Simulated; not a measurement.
# Rb3Ga9, a composed functional: a self-consistent calculation at fixed positions

Program: an electronic-structure code (development build), plane waves with its own PAW datasets. The cell is a known structure type with other elements put in, then strained and with its atoms displaced. It was generated, and needn't be a real material.

## Input

Lengths are in Å, energies in eV and positions fractional. Keys for the starting density, mixing and convergence are left out.

```yaml
crystal:
  lattice:
    - [0.000538, 6.329323, 0.007052]
    - [6.32223, 0.000538, -0.012864]
    - [3.177309, 3.156199, -7.848303]
  atoms:
    - { symbol: Rb, position: [0.005874, 0.010826, 0.995823] }
    - { symbol: Ga, position: [0.602882, 0.305037, 0.782814] }
    - { symbol: Ga, position: [0.705045, 0.394147, 0.210846] }
    - { symbol: Ga, position: [0.607475, 0.904059, 0.787056] }
    - { symbol: Ga, position: [0.091718, 0.399593, 0.217366] }
    - { symbol: Ga, position: [0.51232, 0.507419, 0.992448] }
    - { symbol: Ga, position: [0.774059, 0.562142, 0.449401] }
    - { symbol: Ga, position: [0.439691, 0.223202, 0.542133] }
    - { symbol: Ga, position: [0.764928, 0.988712, 0.439432] }
    - { symbol: Ga, position: [0.01951, 0.220686, 0.560048] }
    - { symbol: Rb, position: [0.355665, 0.861542, 0.270206] }
    - { symbol: Rb, position: [0.131008, 0.627622, 0.737616] }
kpoints:
  mp_grid: { grid: [3, 3, 3], shift: [0.5, 0.5, 0.5] }
magnetization:
  spin_polarized: false
scf:
  occupations: { method: fermi_dirac }
  lower_state_search: "off"
hamiltonian:
  pseudopotentials: { kind: paw }
  xc: { exchange: { pbe: 0.17, b88: 0.83 }, correlation: pbe }
basis:
  ecutwfc: 420
```

## Result

- Free energy: -43955.0497 eV per cell, -3662.9208 eV per atom (its zero depends on the PAW datasets)
- Energy extrapolated to zero smearing: -43955.0310 eV per cell
- Valence electrons: 144
- k-points at the start of the run: 14
- Spin: not polarised

Electrons near each atom are the smooth valence density's integral over a sphere (radii in Å: Rb 1.40, Ga 1.40). The spheres may overlap, only waves up to 11 Å⁻¹ are summed, and the values aren't ionic charges.

| Atom | Electrons |
|---|---|
| Rb 1 | 7.47 |
| Ga 2 | 12.00 |
| Ga 3 | 12.03 |
| Ga 4 | 11.99 |
| Ga 5 | 11.96 |
| Ga 6 | 12.06 |
| Ga 7 | 11.96 |
| Ga 8 | 12.00 |
| Ga 9 | 11.94 |
| Ga 10 | 11.92 |
| Rb 11 | 7.48 |
| Rb 12 | 7.49 |

Long-wave Fourier components of the smooth valence density, as the integral over the cell of the density times exp(-iG·r), in electrons:

| h k l | d, Å | Re | Im |
|---|---|---|---|
| 0 0 1 | 7.845 | -16.9 | 0.20 |
| 1 0 0 | 5.874 | -12.5 | 26.5 |
| 0 1 1 | 5.872 | -12.2 | 26.1 |
| 1 0 1 | 5.865 | -10.4 | -25.2 |
| 0 1 0 | 5.856 | -13.0 | -25.6 |
| 1 1 1 | 4.473 | 3.49 | -1.45 |
| 1 -1 0 | 4.473 | 0.57 | -0.25 |
| 0 1 2 | 4.038 | -11.1 | 4.26 |
| 1 0 -1 | 4.036 | -9.80 | 5.65 |
| 1 0 2 | 4.027 | -13.3 | -6.67 |
| 0 1 -1 | 4.022 | -11.3 | -2.95 |
| 0 0 2 | 3.923 | -0.03 | 2.54 |
| 1 -1 -1 | 3.893 | 5.27 | -1.93 |
| 1 1 2 | 3.888 | 1.36 | -1.85 |

This state isn't known to be the ground state.
